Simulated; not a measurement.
# BIr2, r2SCAN: a self-consistent calculation at fixed positions

Program: an electronic-structure code (development build), plane waves with its own PAW datasets. The cell is a known structure type with other elements put in, at an estimated volume. It was generated, and needn't be a real material.

## Input

Lengths are in Å, energies in eV and positions fractional. Keys for the starting density, mixing and convergence are left out.

```yaml
crystal:
  lattice:
    - [0.0, 2.849183, 2.849183]
    - [2.849183, 0.0, 2.849183]
    - [2.849183, 2.849183, 0.0]
  atoms:
    - { symbol: B, position: [0.0, 0.0, 0.0] }
    - { symbol: Ir, position: [0.25, 0.25, 0.25] }
    - { symbol: Ir, position: [0.75, 0.75, 0.75] }
kpoints:
  mp_grid: { grid: [6, 6, 6], shift: [0.0, 0.0, 0.0] }
magnetization:
  spin_polarized: false
scf:
  occupations: { method: fermi_dirac }
  lower_state_search: "off"
hamiltonian:
  pseudopotentials: { kind: paw }
  xc: r2scan
basis:
  ecutwfc: 500
```

## Result

- Free energy: -24052.4490 eV per cell, -8017.4830 eV per atom (its zero depends on the PAW datasets)
- Energy extrapolated to zero smearing: -24052.3893 eV per cell
- Valence electrons: 37
- k-points at the start of the run: 16
- Spin: not polarised

Electrons near each atom are the smooth valence density's integral over a sphere (radii in Å: B 1.15, Ir 1.40). The spheres may overlap, only waves up to 11 Å⁻¹ are summed, and the values aren't ionic charges.

| Atom | Electrons |
|---|---|
| B 1 | 2.52 |
| Ir 2 | 15.81 |
| Ir 3 | 15.81 |

Long-wave Fourier components of the smooth valence density, as its integral over the cell times exp(-iG·r), in electrons:

| h k l | d, Å | Re | Im |
|---|---|---|---|
| 0 1 0 | 3.290 | 1.45 | 0.00 |
| 1 0 0 | 3.290 | 1.45 | 0.00 |
| 1 1 1 | 3.290 | 1.45 | 0.00 |
| 0 0 1 | 3.290 | 1.45 | 0.00 |
| 0 1 1 | 2.849 | -17.6 | 0.00 |
| 1 0 1 | 2.849 | -17.6 | 0.00 |
| 1 1 0 | 2.849 | -17.6 | 0.00 |
| 1 1 2 | 2.015 | 11.9 | 0.00 |
| 1 2 1 | 2.015 | 11.9 | 0.00 |
| 1 -1 0 | 2.015 | 11.9 | 0.00 |
| 2 1 1 | 2.015 | 11.9 | 0.00 |
| 0 1 -1 | 2.015 | 11.9 | 0.00 |
| 1 0 -1 | 2.015 | 11.9 | 0.00 |
| 1 2 0 | 1.718 | 0.04 | 0.00 |

This state isn't known to be the ground state.
